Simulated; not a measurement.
# SrGaHSi, a composed functional: a self-consistent calculation at fixed positions

Program: an electronic-structure code (development build), plane waves with its own PAW datasets. The cell matches entry 4124020 of the Crystallography Open Database, at 1.030 times its volume per atom.

## Input

Lengths are in Å, energies in eV and positions fractional. Keys for the starting density, mixing and convergence are left out.

```yaml
crystal:
  lattice:
    - [4.22936553, 0.0, 0.0]
    - [-2.11468276, 3.66273698, 0.0]
    - [0.0, 0.0, 5.05178984]
  atoms:
    - { symbol: Sr, position: [0.0, 0.0, 0.0] }
    - { symbol: Ga, position: [0.6667, 0.3333, 0.5494] }
    - { symbol: H, position: [0.6667, 0.3333, 0.9031] }
    - { symbol: Si, position: [0.3333, 0.6667, 0.4444] }
kpoints:
  mp_grid: { grid: [3, 3, 3], shift: [0, 0, 0] }
magnetization:
  spin_polarized: false
scf:
  occupations: { method: fermi_dirac }
hamiltonian:
  pseudopotentials: { kind: paw }
  xc: { preset: r2scan0, exx: 0.118 }
basis:
  ecutwfc: 500
```

## Result

The hybrid ran on the mesh above. Its free energy and density were then corrected to a 5×5×4 mesh, by adding the change that an r2SCAN run showed between the two meshes.

- Free energy: -8001.6371 eV per cell, -2000.4093 eV per atom (its zero depends on the PAW datasets)
- Valence electrons: 28
- k-points at the start of the run: 10
- Spin: not polarised

Electrons near each atom are the smooth valence density's integral over a sphere (radii in Å: Sr 1.40, Ga 1.40, H 0.66, Si 1.40). The spheres may overlap, only waves up to 11 Å⁻¹ are summed, and the values aren't ionic charges.

| Atom | Electrons |
|---|---|
| Sr 1 | 8.02 |
| Ga 2 | 12.21 |
| H 3 | 0.69 |
| Si 4 | 3.31 |

Long-wave Fourier components of the smooth valence density, as its integral over the cell times exp(-iG·r), in electrons:

| h k l | d, Å | Re | Im |
|---|---|---|---|
| 0 0 1 | 5.052 | -5.21 | 3.01 |
| 1 -1 0 | 3.663 | -0.71 | -7.83 |
| 0 1 0 | 3.663 | -0.70 | -7.83 |
| 1 0 0 | 3.663 | -0.70 | 7.83 |
| 1 -1 1 | 2.965 | 12.1 | 4.70 |
| 1 -1 -1 | 2.965 | 5.94 | 7.48 |
| 0 1 1 | 2.965 | 12.1 | 4.70 |
| 0 1 -1 | 2.965 | 5.93 | 7.47 |
| 1 0 1 | 2.965 | 5.93 | -7.47 |
| 1 0 -1 | 2.965 | 12.1 | -4.70 |
| 0 0 2 | 2.526 | 10.9 | -3.87 |
| 1 -2 0 | 2.115 | 10.4 | 0.00 |
| 2 -1 0 | 2.115 | 10.4 | 0.00 |
| 1 1 0 | 2.115 | 10.4 | 0.00 |

This state isn't known to be the ground state.
